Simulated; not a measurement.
# CmO2, r2SCAN0: a self-consistent calculation at fixed positions

Program: an electronic-structure code (development build), plane waves with its own PAW datasets. The cell is a crystal's, with a point defect. It was generated, and needn't be a real material.

## Input

Lengths are in Å, energies in eV and positions fractional. Keys for the starting density, mixing and convergence are left out.

```yaml
crystal:
  lattice:
    - [-2.708084, 0.041151, 2.648159]
    - [2.585776, -0.004957, 2.525851]
    - [-0.046108, 5.250706, 0.036194]
  atoms:
    - { symbol: Cm, position: [0.023223, 0.00409, 0.994667], spin: 7.0 }
    - { symbol: O, position: [0.987742, 0.008465, 0.511758] }
    - { symbol: O, position: [0.509896, 0.50408, 0.99102] }
kpoints:
  mp_grid: { grid: [5, 5, 4], shift: [0, 0, 0] }
magnetization:
  spin_polarized: true
scf:
  occupations: { method: fermi_dirac }
hamiltonian:
  pseudopotentials: { kind: paw }
  xc: r2scan0
basis:
  ecutwfc: 500
```

## Result

- Free energy: -17329.6505 eV per cell, -5776.5502 eV per atom (its zero depends on the PAW datasets)
- Energy extrapolated to zero smearing: -17329.6505 eV per cell
- Valence electrons: 30
- k-points at the start of the run: 51
- Spin: collinear
- Total spin moment of the cell: about 6.0 μB

Electrons near each atom are the smooth valence density's integral over a sphere (radii in Å: Cm 1.40, O 0.95). The spheres may overlap, only waves up to 11 Å⁻¹ are summed, and the values aren't ionic charges. The spin moments are the program's own, from other spheres that don't overlap.

| Atom | Electrons | Spin moment, μB |
|---|---|---|
| Cm 1 | 15.04 | 6.68 |
| O 2 | 5.36 | -0.94 |
| O 3 | 5.59 | -0.07 |

Long-wave Fourier components of the smooth valence density, as the integral over the cell of the density times exp(-iG·r), in electrons:

| h k l | d, Å | Re | Im |
|---|---|---|---|
| 0 0 1 | 5.250 | 13.9 | 1.20 |
| 1 0 0 | 3.786 | 11.2 | -0.95 |
| 0 1 0 | 3.614 | 10.9 | -0.42 |
| 1 0 1 | 3.103 | 0.55 | -1.10 |
| 1 0 -1 | 3.039 | 0.50 | -1.86 |
| 0 1 -1 | 2.980 | 0.54 | -0.28 |
| 0 1 1 | 2.973 | 0.58 | 0.49 |
| 1 -1 0 | 2.644 | 16.4 | -0.65 |
| 0 0 2 | 2.625 | 16.4 | 0.42 |
| 1 1 0 | 2.585 | 16.4 | -1.65 |
| 1 -1 1 | 2.378 | 7.59 | -0.76 |
| 1 -1 -1 | 2.346 | 7.45 | -2.12 |
| 1 1 1 | 2.331 | 6.99 | -0.91 |
| 1 1 -1 | 2.307 | 6.77 | -2.29 |

This state isn't known to be the ground state. An open f shell has many self-consistent states, and a run often ends in a higher one.
